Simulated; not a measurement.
# SmB2, PBE: a self-consistent calculation at fixed positions

Program: an electronic-structure code (development build), plane waves with its own PAW datasets. The cell is a known structure type with other elements put in, then strained and with its atoms displaced. It was generated, and needn't be a real material.

## Input

Lengths are in Å, energies in eV and positions fractional. Keys for the starting density, mixing and convergence are left out.

```yaml
crystal:
  lattice:
    - [0.003685, 3.625017, -0.010211]
    - [3.644203, 0.003685, 0.004958]
    - [1.817979, 1.826636, -4.390751]
  atoms:
    - { symbol: Sm, position: [0.989629, 0.975077, 0.000655] }
    - { symbol: B, position: [0.721447, 0.243401, 0.503011] }
    - { symbol: B, position: [0.219842, 0.712478, 0.524775] }
kpoints:
  mp_grid: { grid: [5, 5, 4], shift: [0.5, 0.5, 0.5] }
magnetization:
  spin_polarized: true
scf:
  occupations: { method: fermi_dirac }
hamiltonian:
  pseudopotentials: { kind: paw }
  xc: pbe
basis:
  ecutwfc: 420
```

## Result

- Free energy: -8552.4398 eV per cell, -2850.8133 eV per atom (its zero depends on the PAW datasets)
- Energy extrapolated to zero smearing: -8552.3166 eV per cell
- Valence electrons: 22
- k-points at the start of the run: 50
- Spin: collinear
- Total spin moment of the cell: about 6.2 μB

Electrons near each atom are the smooth valence density's integral over a sphere (radii in Å: Sm 1.40, B 1.15). The spheres may overlap, only waves up to 11 Å⁻¹ are summed, and the values aren't ionic charges. The spin moments are the program's own, from other spheres that don't overlap.

| Atom | Electrons | Spin moment, μB |
|---|---|---|
| Sm 1 | 13.76 | 5.49 |
| B 2 | 2.22 | 0.11 |
| B 3 | 2.23 | 0.10 |

Long-wave Fourier components of the smooth valence density, as its integral over the cell times exp(-iG·r), in electrons:

| h k l | d, Å | Re | Im |
|---|---|---|---|
| 0 0 1 | 4.388 | 7.40 | 0.33 |
| 0 1 0 | 3.369 | 9.24 | 1.46 |
| 0 1 1 | 3.362 | 9.62 | 1.48 |
| 1 0 1 | 3.357 | 9.85 | 0.61 |
| 1 0 0 | 3.344 | 9.63 | 0.62 |
| 1 1 1 | 2.573 | 5.44 | 1.17 |
| 1 -1 0 | 2.567 | 5.53 | -0.77 |
| 0 1 -1 | 2.284 | 6.54 | 1.08 |
| 1 0 2 | 2.283 | 6.24 | 0.37 |
| 0 1 2 | 2.278 | 6.40 | 0.92 |
| 1 0 -1 | 2.270 | 6.26 | 0.43 |
| 1 -1 1 | 2.222 | 7.21 | -0.65 |
| 1 1 2 | 2.221 | 7.12 | 1.44 |
| 1 1 0 | 2.217 | 7.00 | 1.72 |

This state isn't known to be the ground state. An open f shell has many self-consistent states, and a run often ends in a higher one.
